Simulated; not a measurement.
# NbO3K, a composed functional: a self-consistent calculation at fixed positions

Program: an electronic-structure code (development build), plane waves with its own PAW datasets. The cell is strained, with displaced atoms. It was generated, and needn't be a real material.

## Input

Lengths are in Å, energies in eV and positions fractional. Keys for the starting density, mixing and convergence are left out.

```yaml
crystal:
  lattice:
    - [3.963514, -0.001613, 0.00779]
    - [-0.001613, 3.971426, -0.001406]
    - [0.007921, -0.001429, 4.014618]
  atoms:
    - { symbol: Nb, position: [0.523727, 0.485, 0.495101] }
    - { symbol: O, position: [0.531771, 0.478234, 0.008804] }
    - { symbol: K, position: [0.944013, 0.032007, 0.028794] }
    - { symbol: O, position: [0.4939, 0.997132, 0.56583] }
    - { symbol: O, position: [0.007939, 0.493835, 0.566874] }
kpoints:
  mp_grid: { grid: [5, 5, 5], shift: [0.5, 0.5, 0.5] }
magnetization:
  spin_polarized: false
scf:
  occupations: { method: fermi_dirac }
  lower_state_search: "off"
hamiltonian:
  pseudopotentials: { kind: paw }
  xc:
    exchange: { pbe: { weight: 1.0, kappa: 0.901, mu: 0.1481 } }
    correlation: lda
basis:
  ecutwfc: 420
```

## Result

- Free energy: -7805.3984 eV per cell, -1561.0797 eV per atom (its zero depends on the PAW datasets)
- Energy extrapolated to zero smearing: -7805.3984 eV per cell
- Valence electrons: 40
- k-points at the start of the run: 63
- Spin: not polarised

Electrons near each atom are the smooth valence density's integral over a sphere (radii in Å: Nb 1.40, O 0.95, K 1.40). The spheres may overlap, only waves up to 11 Å⁻¹ are summed, and the values aren't ionic charges.

| Atom | Electrons |
|---|---|
| Nb 1 | 11.93 |
| O 2 | 5.78 |
| K 3 | 8.00 |
| O 4 | 5.77 |
| O 5 | 5.77 |

Long-wave Fourier components of the smooth valence density, as the integral over the cell of the density times exp(-iG·r), in electrons:

| h k l | d, Å | Re | Im |
|---|---|---|---|
| 0 0 1 | 4.015 | -6.60 | 2.53 |
| 0 1 0 | 3.971 | -7.38 | -2.87 |
| 1 0 0 | 3.963 | -7.52 | 3.99 |
| 1 0 1 | 2.826 | 6.82 | 1.57 |
| 0 1 -1 | 2.824 | 6.63 | -0.44 |
| 0 1 1 | 2.822 | 6.24 | -1.26 |
| 1 0 -1 | 2.815 | 5.72 | 2.22 |
| 1 -1 0 | 2.807 | 5.45 | -0.15 |
| 1 1 0 | 2.804 | 6.50 | -0.10 |
| 1 -1 1 | 2.304 | 8.75 | -2.19 |
| 1 1 1 | 2.301 | 9.31 | -3.23 |
| 1 -1 -1 | 2.297 | 8.42 | 5.51 |
| 1 1 -1 | 2.296 | 9.00 | 4.69 |
| 0 0 2 | 2.007 | 13.8 | -5.75 |

This state isn't known to be the ground state.
